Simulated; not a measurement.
# O6B2Gd2, PBE: a self-consistent calculation at fixed positions

Program: an electronic-structure code (development build), plane waves with its own PAW datasets. The cell is strained, with displaced atoms. It was generated, and needn't be a real material.

## Input

Lengths are in Å, energies in eV and positions fractional. Keys for the starting density, mixing and convergence are left out.

```yaml
crystal:
  lattice:
    - [2.038966, 3.461057, -0.064951]
    - [-2.040683, 3.462048, -0.052157]
    - [-0.02671, -0.141159, 8.393403]
  atoms:
    - { symbol: O, position: [0.141093, 0.148503, 0.257169] }
    - { symbol: O, position: [0.831018, 0.307628, 0.737901] }
    - { symbol: O, position: [0.702046, 0.164547, 0.245481] }
    - { symbol: O, position: [0.838763, 0.860987, 0.746119] }
    - { symbol: O, position: [0.138572, 0.712273, 0.255734] }
    - { symbol: O, position: [0.258759, 0.90349, 0.757073] }
    - { symbol: B, position: [0.321397, 0.344083, 0.243242] }
    - { symbol: B, position: [0.672922, 0.646717, 0.745637] }
    - { symbol: Gd, position: [0.992233, 0.001592, 9.6e-05] }
    - { symbol: Gd, position: [0.996782, 0.009836, 0.497293] }
kpoints:
  mp_grid: { grid: [5, 5, 2], shift: [0.5, 0.0, 0.0] }
magnetization:
  spin_polarized: false
scf:
  occupations: { method: fermi_dirac }
  lower_state_search: "off"
hamiltonian:
  pseudopotentials: { kind: paw }
  xc: pbe
basis:
  ecutwfc: 420
```

## Result

- Free energy: -22358.3240 eV per cell, -2235.8324 eV per atom (its zero depends on the PAW datasets)
- Energy extrapolated to zero smearing: -22357.5586 eV per cell
- Valence electrons: 78
- k-points at the start of the run: 26
- Spin: not polarised

Electrons near each atom are the smooth valence density's integral over a sphere (radii in Å: O 0.95, B 1.15, Gd 1.40). The spheres may overlap, only waves up to 11 Å⁻¹ are summed, and the values aren't ionic charges.

| Atom | Electrons |
|---|---|
| O 1 | 5.98 |
| O 2 | 6.14 |
| O 3 | 5.95 |
| O 4 | 5.96 |
| O 5 | 6.00 |
| O 6 | 5.82 |
| B 7 | 6.28 |
| B 8 | 6.26 |
| Gd 9 | 16.01 |
| Gd 10 | 16.06 |

Long-wave Fourier components of the smooth valence density, as the integral over the cell of the density times exp(-iG·r), in electrons:

| h k l | d, Å | Re | Im |
|---|---|---|---|
| 0 0 1 | 8.390 | -0.58 | -0.31 |
| 0 0 2 | 4.195 | -8.64 | 0.14 |
| 0 1 0 | 3.515 | 31.6 | -2.31 |
| 1 0 0 | 3.513 | 31.8 | 1.51 |
| 1 1 0 | 3.460 | 31.2 | -0.45 |
| 1 0 -1 | 3.267 | 8.17 | 0.36 |
| 0 1 -1 | 3.256 | 7.61 | -0.06 |
| 1 1 -1 | 3.237 | -8.41 | 2.01 |
| 0 1 1 | 3.229 | -7.12 | 1.57 |
| 1 0 1 | 3.215 | -9.18 | -0.33 |
| 1 1 1 | 3.161 | 8.10 | 0.31 |
| 0 0 3 | 2.797 | 1.41 | -0.42 |
| 1 0 -2 | 2.724 | 10.6 | -0.38 |
| 1 1 -2 | 2.715 | 12.4 | 0.14 |

This state isn't known to be the ground state. Spin polarisation was switched off, and a magnetic state may lie much lower.
